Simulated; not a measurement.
# Ni4Sc2K2Br2, r2SCAN: a self-consistent calculation at fixed positions

Program: an electronic-structure code (development build), plane waves with its own PAW datasets. The cell is a stack of two films. It was generated, and needn't be a real material.

## Input

Lengths are in Å, energies in eV and positions fractional. Keys for the starting density, mixing and convergence are left out.

```yaml
crystal:
  lattice:
    - [4.814255, -0.007286, -0.027116]
    - [2.413437, -4.209245, -0.090256]
    - [-0.0682, 0.222748, 12.077014]
  atoms:
    - { symbol: Ni, position: [0.986501, 0.66472, 0.292162] }
    - { symbol: Ni, position: [0.502091, 0.609848, 0.300685] }
    - { symbol: Ni, position: [0.97456, 0.17567, 0.277797] }
    - { symbol: Ni, position: [0.870133, 0.432971, 0.103144] }
    - { symbol: Sc, position: [0.175228, 0.844169, 0.076726] }
    - { symbol: Sc, position: [0.490579, 0.176343, 0.148336] }
    - { symbol: K, position: [0.464384, 0.906174, 0.596111] }
    - { symbol: K, position: [0.704145, 0.272775, 0.881677] }
    - { symbol: Br, position: [0.746649, 0.211763, 0.455816] }
    - { symbol: Br, position: [0.04783, 0.639657, 0.755989] }
kpoints:
  mp_grid: { grid: [4, 4, 2], shift: [0.5, 0.5, 0.0] }
magnetization:
  spin_polarized: false
scf:
  occupations: { method: fermi_dirac, width: 0.0263 }
  lower_state_search: "off"
hamiltonian:
  pseudopotentials: { kind: paw }
  xc: r2scan
basis:
  ecutwfc: 500
```

## Result

- Free energy: -36336.3806 eV per cell, -3633.6381 eV per atom (its zero depends on the PAW datasets)
- Energy extrapolated to zero smearing: -36336.3745 eV per cell
- Valence electrons: 126
- k-points at the start of the run: 16
- Spin: not polarised

Electrons near each atom are the smooth valence density's integral over a sphere (radii in Å: Ni 1.38, Sc 1.40, K 1.40, Br 1.40). The spheres may overlap, only waves up to 11 Å⁻¹ are summed, and the values aren't ionic charges.

| Atom | Electrons |
|---|---|
| Ni 1 | 17.55 |
| Ni 2 | 17.66 |
| Ni 3 | 17.90 |
| Ni 4 | 17.66 |
| Sc 5 | 9.57 |
| Sc 6 | 9.53 |
| K 7 | 7.84 |
| K 8 | 7.89 |
| Br 9 | 6.18 |
| Br 10 | 6.14 |

Long-wave Fourier components of the smooth valence density, as its integral over the cell times exp(-iG·r), in electrons:

| h k l | d, Å | Re | Im |
|---|---|---|---|
| 0 0 1 | 12.070 | 9.60 | -59.8 |
| 0 0 2 | 6.035 | -34.0 | -4.75 |
| 0 1 0 | 4.204 | -16.6 | -1.24 |
| 1 1 0 | 4.183 | 15.1 | -17.1 |
| 1 0 0 | 4.173 | 17.8 | 15.6 |
| 0 0 3 | 4.024 | 13.2 | 11.7 |
| 0 1 -1 | 4.016 | -6.66 | -25.7 |
| 1 1 -1 | 3.987 | 16.7 | 6.85 |
| 1 0 1 | 3.954 | 15.0 | -13.9 |
| 1 0 -1 | 3.933 | 2.92 | 20.4 |
| 0 1 1 | 3.925 | -6.87 | 3.94 |
| 1 1 1 | 3.918 | -13.6 | -12.8 |
| 0 1 -2 | 3.510 | 15.8 | -1.28 |
| 1 1 -2 | 3.484 | 7.33 | -19.9 |

This state isn't known to be the ground state.
